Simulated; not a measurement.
# SCaNd, a composed functional: a self-consistent calculation at fixed positions

Program: an electronic-structure code (development build), plane waves with its own PAW datasets. The cell is a known structure type with other elements put in, at an estimated volume. It was generated, and needn't be a real material.

## Input

Lengths are in Å, energies in eV and positions fractional. Keys for the starting density, mixing and convergence are left out.

```yaml
crystal:
  lattice:
    - [0.0, 5.627743, 0.0]
    - [5.627743, 0.0, 0.0]
    - [2.813871, 2.813871, -5.923572]
  atoms:
    - { symbol: S, position: [0.0, 0.0, 0.0] }
    - { symbol: Ca, position: [0.25, 0.75, 0.5] }
    - { symbol: Nd, position: [0.5, 0.5, 0.0] }
kpoints:
  mp_grid: { grid: [2, 2, 2], shift: [0, 0, 0] }
magnetization:
  spin_polarized: false
scf:
  occupations: { method: fermi_dirac }
hamiltonian:
  pseudopotentials: { kind: paw }
  xc:
    exchange: hjs_pbesol
    correlation: pbesol
    exx: { coeff: 0.316, omega: 0.2 }
basis:
  ecutwfc: 420
```

## Result

The hybrid ran on the mesh above. Its free energy and density were then corrected to a 4×4×3 mesh, by adding the change that a PBEsol run showed between the two meshes.

- Free energy: -9961.2346 eV per cell, -3320.4115 eV per atom (its zero depends on the PAW datasets)
- Valence electrons: 30
- Spin: not polarised

Electrons near each atom are the smooth valence density's integral over a sphere (radii in Å: S 1.32, Ca 1.40, Nd 1.40). The spheres may overlap, only waves up to 11 Å⁻¹ are summed, and the values aren't ionic charges.

| Atom | Electrons |
|---|---|
| S 1 | 4.99 |
| Ca 2 | 8.17 |
| Nd 3 | 11.45 |

Long-wave Fourier components of the smooth valence density, as its integral over the cell times exp(-iG·r), in electrons:

| h k l | d, Å | Re | Im |
|---|---|---|---|
| 0 0 1 | 5.924 | 8.00 | 0.00 |
| 0 1 0 | 5.083 | -5.36 | 7.50 |
| 0 1 1 | 5.083 | -5.36 | -7.50 |
| 1 0 0 | 5.083 | -5.36 | -7.50 |
| 1 0 1 | 5.083 | -5.36 | 7.50 |
| 1 1 1 | 3.979 | 6.08 | 0.00 |
| 1 -1 0 | 3.979 | 6.09 | 0.00 |
| 1 1 2 | 3.303 | 16.4 | 0.00 |
| 1 -1 1 | 3.303 | 16.4 | 0.00 |
| 1 -1 -1 | 3.303 | 16.4 | 0.00 |
| 1 1 0 | 3.303 | 16.4 | 0.00 |
| 0 1 2 | 3.233 | -4.28 | 5.76 |
| 1 0 2 | 3.233 | -4.28 | -5.76 |
| 0 1 -1 | 3.233 | -4.28 | -5.76 |

This state isn't known to be the ground state.
